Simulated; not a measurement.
# Li2Be2B2O6, r2SCAN: a self-consistent calculation at fixed positions

Program: an electronic-structure code (development build), plane waves with its own PAW datasets. The cell is strained, with displaced atoms. It was generated, and needn't be a real material.

## Input

Lengths are in Å, energies in eV and positions fractional. Keys for the starting density, mixing and convergence are left out.

```yaml
crystal:
  lattice:
    - [4.57727, -0.001279, 0.00547]
    - [2.24534, 4.045142, 0.006827]
    - [1.807171, 1.477233, 5.355299]
  atoms:
    - { symbol: Li, position: [0.75147, 0.137174, 0.168681] }
    - { symbol: Li, position: [0.25047, 0.881068, 0.835974] }
    - { symbol: Be, position: [0.35915, 0.729196, 0.344824] }
    - { symbol: Be, position: [0.661494, 0.25646, 0.659948] }
    - { symbol: B, position: [0.074193, 0.418552, 0.256724] }
    - { symbol: B, position: [0.938975, 0.580863, 0.729255] }
    - { symbol: O, position: [0.128193, 0.666626, 0.212541] }
    - { symbol: O, position: [0.871788, 0.317336, 0.778531] }
    - { symbol: O, position: [0.334228, 0.073876, 0.26914] }
    - { symbol: O, position: [0.659857, 0.884192, 0.748038] }
    - { symbol: O, position: [0.257827, 0.564769, 0.640869] }
    - { symbol: O, position: [0.734203, 0.430032, 0.327937] }
kpoints:
  mp_grid: { grid: [5, 5, 4], shift: [0.0, 0.0, 0.5] }
magnetization:
  spin_polarized: false
scf:
  occupations: { method: fermi_dirac }
  lower_state_search: "off"
hamiltonian:
  pseudopotentials: { kind: paw }
  xc: r2scan
basis:
  ecutwfc: 500
```

## Result

- Free energy: -4336.8315 eV per cell, -361.4026 eV per atom (its zero depends on the PAW datasets)
- Energy extrapolated to zero smearing: -4336.8315 eV per cell
- Valence electrons: 52
- k-points at the start of the run: 50
- Spin: not polarised

Electrons near each atom are the smooth valence density's integral over a sphere (radii in Å: Li 1.40, Be 1.31, B 1.15, O 0.95). The spheres may overlap, only waves up to 11 Å⁻¹ are summed, and the values aren't ionic charges.

| Atom | Electrons |
|---|---|
| Li 1 | 3.65 |
| Li 2 | 3.80 |
| Be 3 | 5.39 |
| Be 4 | 4.41 |
| B 5 | 5.61 |
| B 6 | 5.70 |
| O 7 | 6.14 |
| O 8 | 6.09 |
| O 9 | 5.98 |
| O 10 | 5.99 |
| O 11 | 6.05 |
| O 12 | 5.98 |

Long-wave Fourier components of the smooth valence density, as its integral over the cell times exp(-iG·r), in electrons:

| h k l | d, Å | Re | Im |
|---|---|---|---|
| 0 0 1 | 5.352 | -3.93 | -0.58 |
| 1 0 0 | 3.951 | 2.87 | -0.16 |
| 0 1 0 | 3.899 | -5.50 | 0.58 |
| 1 1 1 | 3.788 | -0.94 | -1.22 |
| 0 1 1 | 3.649 | 2.20 | 0.40 |
| 1 1 0 | 3.640 | 0.27 | -1.16 |
| 1 0 1 | 3.453 | -3.50 | 1.20 |
| 1 0 -1 | 2.961 | 7.05 | 0.76 |
| 0 1 -1 | 2.814 | 7.33 | -0.21 |
| 1 1 2 | 2.735 | 17.1 | 1.74 |
| 0 0 2 | 2.676 | -23.3 | -0.28 |
| 1 1 -1 | 2.573 | -0.01 | 0.42 |
| 0 1 2 | 2.546 | 3.80 | 2.22 |
| 1 0 2 | 2.401 | -6.98 | -2.58 |

This state isn't known to be the ground state.
